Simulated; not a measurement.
# Ba4Mg7, r2SCAN: a self-consistent calculation at fixed positions

Program: an electronic-structure code (development build), plane waves with its own PAW datasets. The cell is a crystal's, with a point defect. It was generated, and needn't be a real material.

## Input

Lengths are in Å, energies in eV and positions fractional. Keys for the starting density, mixing and convergence are left out.

```yaml
crystal:
  lattice:
    - [6.635963, 0.007467, -0.005753]
    - [-3.311515, 5.739208, -0.031034]
    - [-0.009142, -0.062225, 10.538447]
  atoms:
    - { symbol: Ba, position: [0.67131, 0.33845, 0.056227] }
    - { symbol: Ba, position: [0.333834, 0.676523, 0.559841] }
    - { symbol: Ba, position: [0.683905, 0.357158, 0.452632] }
    - { symbol: Ba, position: [0.340983, 0.667192, 0.939604] }
    - { symbol: Mg, position: [0.171789, 0.323219, 0.247997] }
    - { symbol: Mg, position: [0.680155, 0.8451, 0.245028] }
    - { symbol: Mg, position: [0.841234, 0.676531, 0.741249] }
    - { symbol: Mg, position: [0.149529, 0.827271, 0.251893] }
    - { symbol: Mg, position: [0.3226, 0.166175, 0.7555] }
    - { symbol: Mg, position: [0.997658, 0.98563, 0.000209] }
    - { symbol: Mg, position: [0.997249, 0.006077, 0.503503] }
kpoints:
  mp_grid: { grid: [3, 3, 2], shift: [0.0, 0.0, 0.0] }
magnetization:
  spin_polarized: false
scf:
  occupations: { method: methfessel_paxton, width: 0.0447 }
  lower_state_search: "off"
hamiltonian:
  pseudopotentials: { kind: paw }
  xc: r2scan
basis:
  ecutwfc: 500
```

## Result

- Free energy: -37342.9198 eV per cell, -3394.8109 eV per atom (its zero depends on the PAW datasets)
- Energy extrapolated to zero smearing: -37342.9190 eV per cell
- Valence electrons: 110
- k-points at the start of the run: 10
- Spin: not polarised

Electrons near each atom are the smooth valence density's integral over a sphere (radii in Å: Ba 1.40, Mg 1.40). The spheres may overlap, only waves up to 11 Å⁻¹ are summed, and the values aren't ionic charges.

| Atom | Electrons |
|---|---|
| Ba 1 | 7.37 |
| Ba 2 | 7.36 |
| Ba 3 | 7.37 |
| Ba 4 | 7.36 |
| Mg 5 | 8.79 |
| Mg 6 | 8.80 |
| Mg 7 | 8.80 |
| Mg 8 | 8.80 |
| Mg 9 | 8.78 |
| Mg 10 | 8.81 |
| Mg 11 | 8.80 |

Long-wave Fourier components of the smooth valence density, as its integral over the cell times exp(-iG·r), in electrons:

| h k l | d, Å | Re | Im |
|---|---|---|---|
| 0 0 1 | 10.538 | -0.06 | -8.56 |
| 1 0 0 | 5.751 | 10.7 | -6.46 |
| 0 1 0 | 5.743 | 8.59 | 8.83 |
| 1 -1 0 | 5.740 | 19.1 | -8.56 |
| 0 0 2 | 5.269 | -5.69 | -1.88 |
| 0 1 -1 | 5.068 | 1.54 | 4.16 |
| 1 0 -1 | 5.064 | -2.62 | 4.40 |
| 1 -1 1 | 5.050 | 14.0 | 3.29 |
| 1 0 1 | 5.033 | 0.33 | -5.65 |
| 1 -1 -1 | 5.032 | -12.9 | -3.38 |
| 0 1 1 | 5.018 | 0.00 | -4.21 |
| 0 1 -2 | 3.905 | 1.88 | -6.12 |
| 1 0 -2 | 3.900 | 0.83 | 8.31 |
| 1 -1 2 | 3.890 | -5.05 | 5.85 |

This state isn't known to be the ground state.
